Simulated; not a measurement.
# F6ZrV, PBE +U: a self-consistent calculation at fixed positions

Program: an electronic-structure code (development build), plane waves with its own PAW datasets. The cell is a slab in vacuum. It was generated, and needn't be a real material.

## Input

Lengths are in Å, energies in eV and positions fractional. Keys for the starting density, mixing and convergence are left out.

```yaml
crystal:
  lattice:
    - [5.698087, 0.0, 0.0]
    - [-2.785289, 4.889219, 0.0]
    - [0.0, 0.0, 14.64417]
  symmetry: { detect: false, time_reversal: true }
  atoms:
    - { symbol: F, position: [0.537357, 0.96278, 0.289228] }
    - { symbol: F, position: [0.054166, 0.498443, 0.286931] }
    - { symbol: F, position: [0.87607, 0.620564, 0.117039] }
    - { symbol: F, position: [0.366207, 0.116944, 0.120917] }
    - { symbol: F, position: [0.872531, 0.121802, 0.120923] }
    - { symbol: F, position: [0.561229, 0.474223, 0.287705] }
    - { symbol: Zr, position: [0.009482, 0.957014, 0.048663] }
    - { symbol: V, position: [0.731877, 0.291968, 0.200081], spin: 2.0 }
kpoints:
  mp_grid: { grid: [4, 4, 1], shift: [0.0, 0.5, 0.0] }
magnetization:
  spin_polarized: true
scf:
  occupations: { method: fermi_dirac }
  lower_state_search: standard
hamiltonian:
  pseudopotentials: { kind: paw }
  xc: pbe
  hubbard:
    projectors: all-electron-ortho-atomic
    sites: [{ species: V, l: d, u: 1.88, j: 0.67 }]
basis:
  ecutwfc: 420
```

## Result

- Free energy: -11944.7576 eV per cell, -1493.0947 eV per atom (its zero depends on the PAW datasets)
- Energy extrapolated to zero smearing: -11944.6806 eV per cell
- Valence electrons: 67
- k-points at the start of the run: 8
- Spin: collinear
- Total spin moment of the cell: about 3.0 μB

Electrons near each atom are the smooth valence density's integral over a sphere (radii in Å: F 0.96, Zr 1.40, V 1.40). The spheres may overlap, only waves up to 11 Å⁻¹ are summed, and the values aren't ionic charges. The spin moments are the program's own, from other spheres that don't overlap.

| Atom | Electrons | Spin moment, μB |
|---|---|---|
| F 1 | 6.54 | -0.09 |
| F 2 | 6.54 | -0.07 |
| F 3 | 6.76 | 0.01 |
| F 4 | 6.70 | 0.01 |
| F 5 | 6.84 | -0.01 |
| F 6 | 6.53 | -0.13 |
| Zr 7 | 10.52 | 0.30 |
| V 8 | 12.15 | 1.34 |

Eigenvalues of the Hubbard occupation matrices (spin up; spin down):

- V 8 3d: 0.24 0.27 0.28 0.83 0.86; 0.08 0.08 0.12 0.21 0.21

Long-wave Fourier components of the smooth valence density, as its integral over the cell times exp(-iG·r), in electrons:

| h k l | d, Å | Re | Im |
|---|---|---|---|
| 0 0 1 | 14.644 | 24.6 | -50.1 |
| 0 0 2 | 7.322 | -18.1 | -23.1 |
| 1 0 0 | 4.951 | 5.94 | 15.9 |
| 1 -1 0 | 4.895 | -7.90 | -11.4 |
| 0 1 0 | 4.889 | 3.78 | -11.7 |
| 0 0 3 | 4.881 | -2.67 | -0.80 |
| 1 0 1 | 4.690 | 26.6 | 6.90 |
| 1 0 -1 | 4.690 | -1.36 | 3.97 |
| 1 -1 1 | 4.643 | -0.99 | 3.88 |
| 1 -1 -1 | 4.643 | 13.0 | -21.7 |
| 0 1 1 | 4.638 | 0.36 | -0.88 |
| 0 1 -1 | 4.638 | 23.0 | -7.29 |
| 1 0 2 | 4.101 | 21.5 | -20.2 |
| 1 0 -2 | 4.101 | 4.31 | 1.95 |

This state isn't known to be the ground state.
